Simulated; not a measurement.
# Os2Cr6, r2SCAN: a self-consistent calculation at fixed positions

Program: an electronic-structure code (development build), plane waves with its own PAW datasets. The cell is a known structure type with other elements put in, then strained and with its atoms displaced. It was generated, and needn't be a real material.

## Input

Lengths are in Å, energies in eV and positions fractional. Keys for the starting density, mixing and convergence are left out.

```yaml
crystal:
  lattice:
    - [4.71243, -0.025237, -0.099068]
    - [-0.025237, 4.781146, 0.06507]
    - [-0.099068, 0.06507, 4.698874]
  atoms:
    - { symbol: Os, position: [0.965167, 0.996043, 0.99569] }
    - { symbol: Os, position: [0.532727, 0.480463, 0.466654] }
    - { symbol: Cr, position: [0.205999, 0.003621, 0.544332] }
    - { symbol: Cr, position: [0.467641, 0.699802, 0.005476] }
    - { symbol: Cr, position: [0.760834, 0.048562, 0.46617] }
    - { symbol: Cr, position: [0.457887, 0.232123, 0.026899] }
    - { symbol: Cr, position: [0.991983, 0.454266, 0.742568] }
    - { symbol: Cr, position: [0.061723, 0.522427, 0.246301] }
kpoints:
  mp_grid: { grid: [4, 4, 4], shift: [0.5, 0.0, 0.5] }
magnetization:
  spin_polarized: false
scf:
  occupations: { method: gaussian, width: 0.0303 }
  lower_state_search: "off"
hamiltonian:
  pseudopotentials: { kind: paw }
  xc: r2scan
basis:
  ecutwfc: 500
```

## Result

- Free energy: -43087.2766 eV per cell, -5385.9096 eV per atom (its zero depends on the PAW datasets)
- Energy extrapolated to zero smearing: -43087.2745 eV per cell
- Valence electrons: 116
- k-points at the start of the run: 32
- Spin: not polarised

Electrons near each atom are the smooth valence density's integral over a sphere (radii in Å: Os 1.40, Cr 1.40). The spheres may overlap, only waves up to 11 Å⁻¹ are summed, and the values aren't ionic charges.

| Atom | Electrons |
|---|---|
| Os 1 | 15.13 |
| Os 2 | 15.23 |
| Cr 3 | 13.85 |
| Cr 4 | 13.86 |
| Cr 5 | 14.12 |
| Cr 6 | 13.93 |
| Cr 7 | 13.86 |
| Cr 8 | 13.95 |

Long-wave Fourier components of the smooth valence density, as the integral over the cell of the density times exp(-iG·r), in electrons:

| h k l | d, Å | Re | Im |
|---|---|---|---|
| 0 1 0 | 4.780 | -2.21 | -7.27 |
| 1 0 0 | 4.709 | 3.74 | -3.58 |
| 0 0 1 | 4.694 | 0.54 | -3.93 |
| 1 0 -1 | 3.397 | -3.81 | -10.9 |
| 0 1 1 | 3.396 | 1.16 | 7.99 |
| 1 -1 0 | 3.371 | 3.25 | 3.78 |
| 1 1 0 | 3.338 | 9.19 | 3.63 |
| 0 1 -1 | 3.305 | -3.16 | 1.18 |
| 1 0 1 | 3.257 | -3.35 | 0.53 |
| 1 -1 -1 | 2.804 | 0.02 | 4.69 |
| 1 1 -1 | 2.734 | -16.3 | 5.39 |
| 1 1 1 | 2.707 | 8.36 | 1.58 |
| 1 -1 1 | 2.677 | 4.82 | 3.42 |
| 0 2 0 | 2.390 | 27.9 | -7.18 |

This state isn't known to be the ground state. Spin polarisation was switched off, and a magnetic state may lie much lower.
